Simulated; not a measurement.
# H4Te2, PBE: a self-consistent calculation at fixed positions

Program: an electronic-structure code (development build), plane waves with its own PAW datasets. The cell is a known structure type with other elements put in, at an estimated volume. It was generated, and needn't be a real material.

## Input

Lengths are in Å, energies in eV and positions fractional. Keys for the starting density, mixing and convergence are left out.

```yaml
crystal:
  lattice:
    - [0.0, 3.76218, 0.0]
    - [3.76218, 0.0, 0.0]
    - [1.88109, 1.88109, -6.264265]
  atoms:
    - { symbol: H, position: [0.4167, 0.4167, 0.1666] }
    - { symbol: H, position: [0.1667, 0.6667, 0.6666] }
    - { symbol: H, position: [0.3333, 0.8333, 0.3334] }
    - { symbol: H, position: [0.5833, 0.5833, 0.8334] }
    - { symbol: Te, position: [0.0, 0.0, 0.0] }
    - { symbol: Te, position: [0.75, 0.25, 0.5] }
kpoints:
  mp_grid: { grid: [5, 5, 3], shift: [0.0, 0.0, 0.0] }
magnetization:
  spin_polarized: false
scf:
  occupations: { method: fermi_dirac, width: 0.0583 }
  lower_state_search: "off"
hamiltonian:
  pseudopotentials: { kind: paw }
  xc: pbe
basis:
  ecutwfc: 420
```

## Result

- Free energy: -14015.4642 eV per cell, -2335.9107 eV per atom (its zero depends on the PAW datasets)
- Energy extrapolated to zero smearing: -14015.4450 eV per cell
- Valence electrons: 36
- k-points at the start of the run: 24
- Spin: not polarised

Electrons near each atom are the smooth valence density's integral over a sphere (radii in Å: H 0.66, Te 1.40). The spheres may overlap, only waves up to 11 Å⁻¹ are summed, and the values aren't ionic charges.

| Atom | Electrons |
|---|---|
| H 1 | 0.44 |
| H 2 | 0.44 |
| H 3 | 0.44 |
| H 4 | 0.44 |
| Te 5 | 13.73 |
| Te 6 | 13.73 |

Long-wave Fourier components of the smooth valence density, as the integral over the cell of the density times exp(-iG·r), in electrons:

| h k l | d, Å | Re | Im |
|---|---|---|---|
| 0 1 0 | 3.603 | 9.46 | -9.46 |
| 0 1 1 | 3.603 | 9.46 | 9.46 |
| 1 0 0 | 3.603 | 9.46 | 9.46 |
| 1 0 1 | 3.603 | 9.46 | -9.46 |
| 0 0 2 | 3.132 | 18.0 | 0.00 |
| 0 1 2 | 2.795 | 8.70 | -8.70 |
| 0 1 -1 | 2.795 | 8.71 | 8.71 |
| 1 0 2 | 2.795 | 8.70 | 8.70 |
| 1 0 -1 | 2.795 | 8.71 | -8.71 |
| 1 1 0 | 2.449 | 16.2 | 0.00 |
| 1 1 2 | 2.449 | 16.2 | 0.00 |
| 1 -1 1 | 2.449 | 16.2 | 0.00 |
| 1 -1 -1 | 2.449 | 16.2 | 0.00 |
| 0 1 3 | 2.086 | 6.94 | 6.94 |

This state isn't known to be the ground state.
